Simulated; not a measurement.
# Ba2Bi2Ir6, r2SCAN: a self-consistent calculation at fixed positions

Program: an electronic-structure code (development build), plane waves with its own PAW datasets. The cell is a known structure type with other elements put in, at an estimated volume. It was generated, and needn't be a real material.

## Input

Lengths are in Å, energies in eV and positions fractional. Keys for the starting density, mixing and convergence are left out.

```yaml
crystal:
  lattice:
    - [3.24394844, 1.87289404, 5.26333679]
    - [-3.24394844, 1.87289404, 5.26333679]
    - [0.0, -3.74578709, 5.26333679]
  atoms:
    - { symbol: Ba, position: [0.2503, 0.2503, 0.2503] }
    - { symbol: Ba, position: [0.7497, 0.7497, 0.7497] }
    - { symbol: Bi, position: [0.0, 0.0, 0.0] }
    - { symbol: Bi, position: [0.5, 0.5, 0.5] }
    - { symbol: Ir, position: [0.7936, 0.7001, 0.2629] }
    - { symbol: Ir, position: [0.2629, 0.7936, 0.7001] }
    - { symbol: Ir, position: [0.7001, 0.2629, 0.7936] }
    - { symbol: Ir, position: [0.2064, 0.2999, 0.7371] }
    - { symbol: Ir, position: [0.7371, 0.2064, 0.2999] }
    - { symbol: Ir, position: [0.2999, 0.7371, 0.2064] }
kpoints:
  mp_grid: { grid: [4, 4, 4], shift: [0.5, 0.5, 0.5] }
magnetization:
  spin_polarized: false
scf:
  occupations: { method: cold, width: 0.0359 }
  lower_state_search: "off"
hamiltonian:
  pseudopotentials: { kind: paw }
  xc: r2scan
basis:
  ecutwfc: 500
```

## Result

- Free energy: -108423.1006 eV per cell, -10842.3101 eV per atom (its zero depends on the PAW datasets)
- Energy extrapolated to zero smearing: -108423.0993 eV per cell
- Valence electrons: 152
- k-points at the start of the run: 12
- Spin: not polarised

Electrons near each atom are the smooth valence density's integral over a sphere (radii in Å: Ba 1.40, Bi 1.40, Ir 1.40). The spheres may overlap, only waves up to 11 Å⁻¹ are summed, and the values aren't ionic charges.

| Atom | Electrons |
|---|---|
| Ba 1 | 7.56 |
| Ba 2 | 7.56 |
| Bi 3 | 14.36 |
| Bi 4 | 14.74 |
| Ir 5 | 16.46 |
| Ir 6 | 16.46 |
| Ir 7 | 16.46 |
| Ir 8 | 16.46 |
| Ir 9 | 16.46 |
| Ir 10 | 16.46 |

Long-wave Fourier components of the smooth valence density, as its integral over the cell times exp(-iG·r), in electrons:

| h k l | d, Å | Re | Im |
|---|---|---|---|
| 0 0 1 | 5.293 | -3.42 | 0.00 |
| 0 1 0 | 5.293 | -3.42 | 0.00 |
| 1 0 0 | 5.293 | -3.42 | 0.00 |
| 1 1 1 | 5.263 | 3.61 | 0.00 |
| 0 1 1 | 4.578 | 34.3 | 0.00 |
| 1 0 1 | 4.578 | 34.3 | 0.00 |
| 1 1 0 | 4.578 | 34.3 | 0.00 |
| 0 1 -1 | 3.244 | 1.66 | 0.00 |
| 1 0 -1 | 3.244 | 1.66 | 0.00 |
| 1 -1 0 | 3.244 | 1.66 | 0.00 |
| 1 1 2 | 3.230 | 4.77 | 0.00 |
| 1 2 1 | 3.230 | 4.77 | 0.00 |
| 2 1 1 | 3.230 | 4.77 | 0.00 |
| 1 1 -1 | 2.766 | -0.25 | 0.00 |

This state isn't known to be the ground state.
